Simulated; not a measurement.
# S4I4As4, r2SCAN: a self-consistent calculation at fixed positions

Program: an electronic-structure code (development build), plane waves with its own PAW datasets. The cell is a known structure type with other elements put in, then strained and with its atoms displaced. It was generated, and needn't be a real material.

## Input

Lengths are in Å, energies in eV and positions fractional. Keys for the starting density, mixing and convergence are left out.

```yaml
crystal:
  lattice:
    - [8.951115, -0.155168, -0.102369]
    - [-0.073537, 4.065645, 0.109338]
    - [-0.78106, 0.26614, 8.904224]
  atoms:
    - { symbol: S, position: [0.099147, 0.067319, 0.184345] }
    - { symbol: S, position: [0.426408, 0.545441, 0.330823] }
    - { symbol: S, position: [0.89357, 0.936982, 0.803403] }
    - { symbol: S, position: [0.599806, 0.454887, 0.70535] }
    - { symbol: I, position: [0.290224, 0.473144, 0.902803] }
    - { symbol: I, position: [0.218358, 0.975456, 0.578166] }
    - { symbol: I, position: [0.717988, 0.507998, 0.081757] }
    - { symbol: I, position: [0.767863, 0.026699, 0.426216] }
    - { symbol: As, position: [0.360565, 0.1672, 0.13697] }
    - { symbol: As, position: [0.156056, 0.634396, 0.362978] }
    - { symbol: As, position: [0.631954, 0.862379, 0.858768] }
    - { symbol: As, position: [0.866024, 0.403116, 0.639793] }
kpoints:
  mp_grid: { grid: [2, 5, 2], shift: [0.5, 0.5, 0.5] }
magnetization:
  spin_polarized: false
scf:
  occupations: { method: fermi_dirac }
  lower_state_search: "off"
hamiltonian:
  pseudopotentials: { kind: paw }
  xc: r2scan
basis:
  ecutwfc: 500
```

## Result

- Free energy: -53193.2490 eV per cell, -4432.7707 eV per atom (its zero depends on the PAW datasets)
- Energy extrapolated to zero smearing: -53193.2477 eV per cell
- Valence electrons: 152
- k-points at the start of the run: 10
- Spin: not polarised

Electrons near each atom are the smooth valence density's integral over a sphere (radii in Å: S 1.32, I 1.40, As 1.40). The spheres may overlap, only waves up to 11 Å⁻¹ are summed, and the values aren't ionic charges.

| Atom | Electrons |
|---|---|
| S 1 | 5.24 |
| S 2 | 5.17 |
| S 3 | 5.30 |
| S 4 | 5.35 |
| I 5 | 15.17 |
| I 6 | 15.18 |
| I 7 | 15.17 |
| I 8 | 15.13 |
| As 9 | 13.97 |
| As 10 | 13.95 |
| As 11 | 14.11 |
| As 12 | 13.87 |

Long-wave Fourier components of the smooth valence density, as its integral over the cell times exp(-iG·r), in electrons:

| h k l | d, Å | Re | Im |
|---|---|---|---|
| 1 0 0 | 8.905 | -4.13 | -0.22 |
| 0 0 1 | 8.885 | -1.63 | 2.66 |
| 1 0 -1 | 6.620 | -12.3 | 0.40 |
| 1 0 1 | 6.004 | -37.8 | 1.71 |
| 2 0 0 | 4.452 | -51.3 | -0.79 |
| 0 0 2 | 4.442 | 6.63 | 1.48 |
| 2 0 -1 | 4.146 | 5.57 | 0.10 |
| 1 0 -2 | 4.139 | -1.97 | 5.93 |
| 0 1 0 | 4.059 | -4.28 | -0.90 |
| 2 0 1 | 3.834 | 0.80 | 2.90 |
| 1 0 2 | 3.829 | 2.24 | -3.74 |
| 0 1 1 | 3.771 | -20.8 | -4.36 |
| 1 -1 0 | 3.736 | 2.45 | -1.28 |
| 1 1 0 | 3.652 | -0.63 | 1.08 |

This state isn't known to be the ground state.
